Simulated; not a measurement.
# Cs2Cl6Be, PBE: a self-consistent calculation at fixed positions

Program: an electronic-structure code (development build), plane waves with its own PAW datasets. The cell is a known structure type with other elements put in, then strained and with its atoms displaced. It was generated, and needn't be a real material.

## Input

Lengths are in Å, energies in eV and positions fractional. Keys for the starting density, mixing and convergence are left out.

```yaml
crystal:
  lattice:
    - [0.034334, 5.229598, 5.21292]
    - [5.176967, 0.029506, 5.217748]
    - [5.166822, 5.224281, 0.039651]
  atoms:
    - { symbol: Cs, position: [0.234173, 0.264865, 0.250503] }
    - { symbol: Cs, position: [0.749105, 0.777613, 0.724477] }
    - { symbol: Cl, position: [0.796472, 0.198614, 0.223665] }
    - { symbol: Cl, position: [0.22797, 0.74065, 0.225721] }
    - { symbol: Cl, position: [0.247608, 0.77286, 0.755591] }
    - { symbol: Cl, position: [0.792939, 0.224502, 0.738975] }
    - { symbol: Cl, position: [0.246497, 0.221964, 0.774433] }
    - { symbol: Cl, position: [0.804611, 0.758428, 0.21965] }
    - { symbol: Be, position: [0.948513, 0.042089, 0.025087] }
kpoints:
  mp_grid: { grid: [3, 3, 3], shift: [0.5, 0.0, 0.0] }
magnetization:
  spin_polarized: false
scf:
  occupations: { method: fermi_dirac }
  lower_state_search: "off"
hamiltonian:
  pseudopotentials: { kind: paw }
  xc: pbe
basis:
  ecutwfc: 420
```

## Result

- Free energy: -17921.1851 eV per cell, -1991.2428 eV per atom (its zero depends on the PAW datasets)
- Energy extrapolated to zero smearing: -17920.9640 eV per cell
- Valence electrons: 62
- k-points at the start of the run: 14
- Spin: not polarised

Electrons near each atom are the smooth valence density's integral over a sphere (radii in Å: Cs 1.40, Cl 1.28, Be 1.31). The spheres may overlap, only waves up to 11 Å⁻¹ are summed, and the values aren't ionic charges.

| Atom | Electrons |
|---|---|
| Cs 1 | 6.69 |
| Cs 2 | 6.69 |
| Cl 3 | 6.30 |
| Cl 4 | 6.06 |
| Cl 5 | 6.02 |
| Cl 6 | 6.11 |
| Cl 7 | 6.07 |
| Cl 8 | 6.11 |
| Be 9 | 2.01 |

Long-wave Fourier components of the smooth valence density, as its integral over the cell times exp(-iG·r), in electrons:

| h k l | d, Å | Re | Im |
|---|---|---|---|
| 1 1 1 | 6.030 | 7.10 | 0.13 |
| 0 1 0 | 5.984 | 6.43 | -0.07 |
| 1 0 0 | 5.976 | 8.14 | -0.29 |
| 0 0 1 | 5.968 | 3.89 | -0.10 |
| 1 0 1 | 5.212 | 0.72 | -4.27 |
| 1 1 0 | 5.195 | 0.88 | 2.04 |
| 0 1 1 | 5.154 | 0.83 | 1.84 |
| 2 1 1 | 3.692 | 1.51 | 0.84 |
| 1 2 1 | 3.675 | 0.73 | 0.13 |
| 1 1 2 | 3.674 | 1.00 | -3.13 |
| 0 1 -1 | 3.667 | 0.30 | -1.98 |
| 1 -1 0 | 3.656 | 1.00 | 3.43 |
| 1 0 -1 | 3.643 | 0.91 | 1.87 |
| 2 1 2 | 3.151 | -0.94 | -0.97 |

This state isn't known to be the ground state.
